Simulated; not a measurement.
# Sb4Cu2Nd2, a composed functional: a self-consistent calculation at fixed positions

Program: an electronic-structure code (development build), plane waves with its own PAW datasets. The cell is a known structure type with other elements put in, at an estimated volume. It was generated, and needn't be a real material.

## Input

Lengths are in Å, energies in eV and positions fractional. Keys for the starting density, mixing and convergence are left out.

```yaml
crystal:
  lattice:
    - [4.159839, 0.0, 0.0]
    - [0.0, 4.200793, 0.0]
    - [0.0, 0.0, 10.887889]
  atoms:
    - { symbol: Sb, position: [0.25, 0.25, 0.1793] }
    - { symbol: Sb, position: [0.75, 0.75, 0.8207] }
    - { symbol: Cu, position: [0.25, 0.75, 0.0001] }
    - { symbol: Cu, position: [0.75, 0.25, 0.9999] }
    - { symbol: Nd, position: [0.25, 0.25, 0.7301] }
    - { symbol: Nd, position: [0.75, 0.75, 0.2699] }
    - { symbol: Sb, position: [0.25, 0.75, 0.4955] }
    - { symbol: Sb, position: [0.75, 0.25, 0.5045] }
kpoints:
  mp_grid: { grid: [4, 4, 2], shift: [0.0, 0.5, 0.0] }
magnetization:
  spin_polarized: false
scf:
  occupations: { method: methfessel_paxton, width: 0.127 }
  lower_state_search: "off"
hamiltonian:
  pseudopotentials: { kind: paw }
  xc: { exchange: { rpbe: 0.62, rpw86: 0.38 }, correlation: pbe }
basis:
  ecutwfc: 420
```

## Result

- Free energy: -54034.6963 eV per cell, -6754.3370 eV per atom (its zero depends on the PAW datasets)
- Energy extrapolated to zero smearing: -54034.6729 eV per cell
- Valence electrons: 126
- k-points at the start of the run: 12
- Spin: not polarised

Electrons near each atom are the smooth valence density's integral over a sphere (radii in Å: Sb 1.40, Cu 1.40, Nd 1.40). The spheres may overlap, only waves up to 11 Å⁻¹ are summed, and the values aren't ionic charges.

| Atom | Electrons |
|---|---|
| Sb 1 | 13.19 |
| Sb 2 | 13.19 |
| Cu 3 | 18.27 |
| Cu 4 | 18.27 |
| Nd 5 | 11.59 |
| Nd 6 | 11.59 |
| Sb 7 | 13.19 |
| Sb 8 | 13.19 |

Long-wave Fourier components of the smooth valence density, as its integral over the cell times exp(-iG·r), in electrons:

| h k l | d, Å | Re | Im |
|---|---|---|---|
| 0 0 1 | 10.888 | 17.6 | 0.00 |
| 0 0 2 | 5.444 | 23.0 | 0.00 |
| 0 1 1 | 3.919 | -1.67 | 0.00 |
| 0 1 -1 | 3.919 | 1.67 | 0.00 |
| 1 0 1 | 3.886 | -2.96 | 0.00 |
| 1 0 -1 | 3.886 | 2.96 | 0.00 |
| 0 0 3 | 3.629 | -2.82 | 0.00 |
| 0 1 2 | 3.326 | -19.7 | 0.00 |
| 0 1 -2 | 3.326 | 19.7 | 0.00 |
| 1 0 2 | 3.305 | -17.5 | 0.00 |
| 1 0 -2 | 3.305 | 17.5 | 0.00 |
| 1 1 0 | 2.956 | 16.3 | 0.00 |
| 1 -1 0 | 2.956 | -16.3 | 0.00 |
| 1 1 1 | 2.853 | 5.64 | 0.00 |

A later search on this cell and these settings reached a state 4.4 meV per atom lower, so the state above isn't the ground state.
